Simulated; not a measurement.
# La18In6, r2SCAN: a self-consistent calculation at fixed positions

Program: an electronic-structure code (development build), plane waves with its own PAW datasets. The cell is a slab in vacuum. It was generated, and needn't be a real material.

## Input

Lengths are in Å, energies in eV and positions fractional. Keys for the starting density, mixing and convergence are left out.

```yaml
crystal:
  lattice:
    - [4.852128, 0.0, 0.0]
    - [-0.159525, -5.180249, 0.0]
    - [0.0, 0.0, 39.852991]
  atoms:
    - { symbol: La, position: [0.992622, 0.481955, 0.095009] }
    - { symbol: La, position: [0.009884, 0.460072, 0.224543] }
    - { symbol: La, position: [0.979815, 0.475951, 0.349453] }
    - { symbol: La, position: [0.986094, 0.456099, 0.475952] }
    - { symbol: La, position: [0.008765, 0.477079, 0.605387] }
    - { symbol: La, position: [0.967217, 0.46612, 0.727465] }
    - { symbol: La, position: [0.493994, 0.483107, 0.030374] }
    - { symbol: La, position: [0.503671, 0.496386, 0.161215] }
    - { symbol: La, position: [0.503021, 0.483425, 0.284387] }
    - { symbol: La, position: [0.510677, 0.508717, 0.41251] }
    - { symbol: La, position: [0.480276, 0.447784, 0.539033] }
    - { symbol: La, position: [0.488071, 0.44515, 0.666641] }
    - { symbol: La, position: [0.497206, 0.995601, 0.097108] }
    - { symbol: La, position: [0.495831, 0.987462, 0.223347] }
    - { symbol: La, position: [0.501149, 0.998573, 0.347658] }
    - { symbol: La, position: [0.493889, 0.973319, 0.474556] }
    - { symbol: La, position: [0.463895, 0.981123, 0.602322] }
    - { symbol: La, position: [0.488223, 0.961992, 0.730501] }
    - { symbol: In, position: [0.0288, 0.001029, 0.02997] }
    - { symbol: In, position: [0.975211, 0.979357, 0.158794] }
    - { symbol: In, position: [0.997005, 0.982078, 0.284794] }
    - { symbol: In, position: [0.982504, 0.975859, 0.411975] }
    - { symbol: In, position: [0.000185, 0.954658, 0.541099] }
    - { symbol: In, position: [0.985422, 0.958995, 0.665122] }
kpoints:
  mp_grid: { grid: [4, 4, 1], shift: [0.0, 0.0, 0.0] }
magnetization:
  spin_polarized: false
scf:
  occupations: { method: fermi_dirac, width: 0.0126 }
  lower_state_search: "off"
hamiltonian:
  pseudopotentials: { kind: paw }
  xc: r2scan
basis:
  ecutwfc: 500
```

## Result

- Free energy: -146440.7764 eV per cell, -6101.6990 eV per atom (its zero depends on the PAW datasets)
- Energy extrapolated to zero smearing: -146440.7683 eV per cell
- Valence electrons: 276
- k-points at the start of the run: 10
- Spin: not polarised

Electrons near each atom are the smooth valence density's integral over a sphere (radii in Å: La 1.40, In 1.40). The spheres may overlap, only waves up to 11 Å⁻¹ are summed, and the values aren't ionic charges.

| Atom | Electrons |
|---|---|
| La 1 | 8.29 |
| La 2 | 8.33 |
| La 3 | 8.30 |
| La 4 | 8.31 |
| La 5 | 8.31 |
| La 6 | 8.28 |
| La 7 | 8.16 |
| La 8 | 8.28 |
| La 9 | 8.31 |
| La 10 | 8.30 |
| La 11 | 8.28 |
| La 12 | 8.32 |
| La 13 | 8.27 |
| La 14 | 8.30 |
| La 15 | 8.28 |
| La 16 | 8.28 |
| La 17 | 8.29 |
| La 18 | 8.24 |
| In 19 | 11.43 |
| In 20 | 11.52 |
| In 21 | 11.53 |
| In 22 | 11.52 |
| In 23 | 11.51 |
| In 24 | 11.52 |

Long-wave Fourier components of the smooth valence density, as its integral over the cell times exp(-iG·r), in electrons:

| h k l | d, Å | Re | Im |
|---|---|---|---|
| 0 0 1 | 39.853 | -57.4 | -54.1 |
| 0 0 2 | 19.927 | -4.11 | -57.4 |
| 0 0 3 | 13.284 | 21.2 | -20.7 |
| 0 0 4 | 9.963 | 4.72 | 1.14 |
| 0 0 5 | 7.971 | -8.92 | -10.5 |
| 0 0 6 | 6.642 | -0.64 | -18.9 |
| 0 0 7 | 5.693 | 16.3 | -7.81 |
| 0 1 0 | 5.180 | 19.5 | -0.25 |
| 0 1 1 | 5.137 | -3.60 | -6.71 |
| 0 1 -1 | 5.137 | -2.30 | 3.02 |
| 0 1 2 | 5.014 | 1.12 | -4.29 |
| 0 1 -2 | 5.014 | 2.38 | 4.36 |
| 0 0 8 | 4.982 | 1.25 | -19.5 |
| 1 0 0 | 4.850 | 19.2 | 0.90 |

This state isn't known to be the ground state.
